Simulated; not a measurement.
# Ba4As4Zn2, r2SCAN: a self-consistent calculation at fixed positions

Program: an electronic-structure code (development build), plane waves with its own PAW datasets. The cell is disordered. It was generated, and needn't be a real material.

## Input

Lengths are in Å, energies in eV and positions fractional. Keys for the starting density, mixing and convergence are left out.

```yaml
crystal:
  lattice:
    - [6.946696, -1.140154, -1.041391]
    - [-0.431166, 7.403953, 1.215821]
    - [-0.125889, 1.274286, 6.652353]
  atoms:
    - { symbol: Ba, position: [0.920907, 0.637014, 0.819839] }
    - { symbol: Ba, position: [0.559476, 0.342948, 0.481046] }
    - { symbol: Ba, position: [0.212345, 0.134003, 0.995241] }
    - { symbol: Ba, position: [0.664272, 0.944537, 0.99529] }
    - { symbol: As, position: [0.572459, 0.81698, 0.482358] }
    - { symbol: As, position: [0.285593, 0.644241, 0.184081] }
    - { symbol: As, position: [0.938914, 0.668953, 0.332279] }
    - { symbol: As, position: [0.237778, 0.903622, 0.498761] }
    - { symbol: Zn, position: [0.229849, 0.521578, 0.590238] }
    - { symbol: Zn, position: [0.035625, 0.269681, 0.320131] }
kpoints:
  mp_grid: { grid: [3, 3, 3], shift: [0.0, 0.0, 0.0] }
magnetization:
  spin_polarized: false
scf:
  occupations: { method: gaussian, width: 0.0141 }
  lower_state_search: "off"
hamiltonian:
  pseudopotentials: { kind: paw }
  xc: r2scan
basis:
  ecutwfc: 500
```

## Result

- Free energy: -49970.9454 eV per cell, -4997.0945 eV per atom (its zero depends on the PAW datasets)
- Energy extrapolated to zero smearing: -49970.9451 eV per cell
- Valence electrons: 124
- k-points at the start of the run: 14
- Spin: not polarised

Electrons near each atom are the smooth valence density's integral over a sphere (radii in Å: Ba 1.40, As 1.40, Zn 1.40). The spheres may overlap, only waves up to 11 Å⁻¹ are summed, and the values aren't ionic charges.

| Atom | Electrons |
|---|---|
| Ba 1 | 7.40 |
| Ba 2 | 7.38 |
| Ba 3 | 7.38 |
| Ba 4 | 7.39 |
| As 5 | 13.91 |
| As 6 | 13.99 |
| As 7 | 13.99 |
| As 8 | 13.98 |
| Zn 9 | 11.24 |
| Zn 10 | 10.95 |

Long-wave Fourier components of the smooth valence density, as the integral over the cell of the density times exp(-iG·r), in electrons:

| h k l | d, Å | Re | Im |
|---|---|---|---|
| 0 1 0 | 6.930 | -7.58 | 30.2 |
| 1 0 0 | 6.862 | 8.07 | -23.8 |
| 0 0 1 | 6.311 | -31.6 | -23.6 |
| 0 1 1 | 5.630 | 11.3 | -8.03 |
| 1 -1 0 | 5.404 | -13.0 | 10.1 |
| 1 -1 -1 | 5.038 | -0.46 | -2.55 |
| 1 0 -1 | 4.953 | 10.1 | 16.8 |
| 1 1 0 | 4.478 | -12.1 | 0.37 |
| 1 0 1 | 4.389 | -1.21 | -1.85 |
| 0 1 -1 | 4.072 | -1.69 | -16.2 |
| 1 1 1 | 3.887 | -5.55 | 4.76 |
| 1 -1 1 | 3.551 | 12.4 | 5.52 |
| 0 2 1 | 3.543 | -3.65 | -3.96 |
| 1 -2 -1 | 3.543 | 2.69 | 4.78 |

This state isn't known to be the ground state.
